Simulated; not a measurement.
# Y2As4Ag2, a composed functional: a self-consistent calculation at fixed positions

Program: an electronic-structure code (development build), plane waves with its own PAW datasets. The cell is a known structure type with other elements put in, then strained and with its atoms displaced. It was generated, and needn't be a real material.

## Input

Lengths are in Å, energies in eV and positions fractional. Keys for the starting density, mixing and convergence are left out.

```yaml
crystal:
  lattice:
    - [3.996984, -0.021358, -0.001129]
    - [-0.021358, 4.074336, -0.016754]
    - [-0.00287, -0.042578, 10.258155]
  atoms:
    - { symbol: "Y", position: [0.277446, 0.208557, 0.228336] }
    - { symbol: "Y", position: [0.678309, 0.769416, 0.768677] }
    - { symbol: As, position: [0.732227, 0.186446, 0.014573] }
    - { symbol: As, position: [0.239846, 0.791301, 0.986992] }
    - { symbol: As, position: [0.762641, 0.680242, 0.335586] }
    - { symbol: As, position: [0.248391, 0.184917, 0.660007] }
    - { symbol: Ag, position: [0.736755, 0.212481, 0.526547] }
    - { symbol: Ag, position: [0.274872, 0.768239, 0.496585] }
kpoints:
  mp_grid: { grid: [3, 3, 1], shift: [0, 0, 0] }
magnetization:
  spin_polarized: false
scf:
  occupations: { method: cold, width: 0.0159 }
hamiltonian:
  pseudopotentials: { kind: paw }
  xc:
    exchange: pbe
    correlation: pbe
    exx: { coeff: 0.198, omega: 0.19 }
basis:
  ecutwfc: 420
```

## Result

The hybrid ran on the mesh above. Its free energy and density were then corrected to a 5×5×2 mesh, by adding the change that a PBE run showed between the two meshes.

- Free energy: -42320.5445 eV per cell, -5290.0681 eV per atom (its zero depends on the PAW datasets)
- Valence electrons: 120
- k-points at the start of the run: 5
- Spin: not polarised

Electrons near each atom are the smooth valence density's integral over a sphere (radii in Å: Y 1.40, As 1.40, Ag 1.40). The spheres may overlap, only waves up to 11 Å⁻¹ are summed, and the values aren't ionic charges.

| Atom | Electrons |
|---|---|
| Y 1 | 8.78 |
| Y 2 | 8.85 |
| As 3 | 14.04 |
| As 4 | 14.04 |
| As 5 | 14.19 |
| As 6 | 14.52 |
| Ag 7 | 18.41 |
| Ag 8 | 18.38 |

Long-wave Fourier components of the smooth valence density, as its integral over the cell times exp(-iG·r), in electrons:

| h k l | d, Å | Re | Im |
|---|---|---|---|
| 0 0 1 | 10.258 | -20.1 | 2.31 |
| 0 0 2 | 5.129 | 29.6 | -5.51 |
| 0 1 0 | 4.074 | 15.3 | 0.92 |
| 1 0 0 | 3.997 | -7.30 | -0.52 |
| 0 1 -1 | 3.797 | -3.29 | -7.40 |
| 0 1 1 | 3.776 | 8.74 | 7.86 |
| 1 0 -1 | 3.725 | -4.89 | 2.49 |
| 1 0 1 | 3.723 | 8.65 | -2.28 |
| 0 0 3 | 3.419 | 12.4 | 6.22 |
| 0 1 -2 | 3.203 | 37.3 | 10.1 |
| 0 1 2 | 3.177 | -18.5 | -8.31 |
| 1 0 -2 | 3.154 | 12.0 | -1.70 |
| 1 0 2 | 3.152 | -13.5 | 0.17 |
| 1 -1 0 | 2.868 | -16.9 | -6.00 |

This state isn't known to be the ground state.
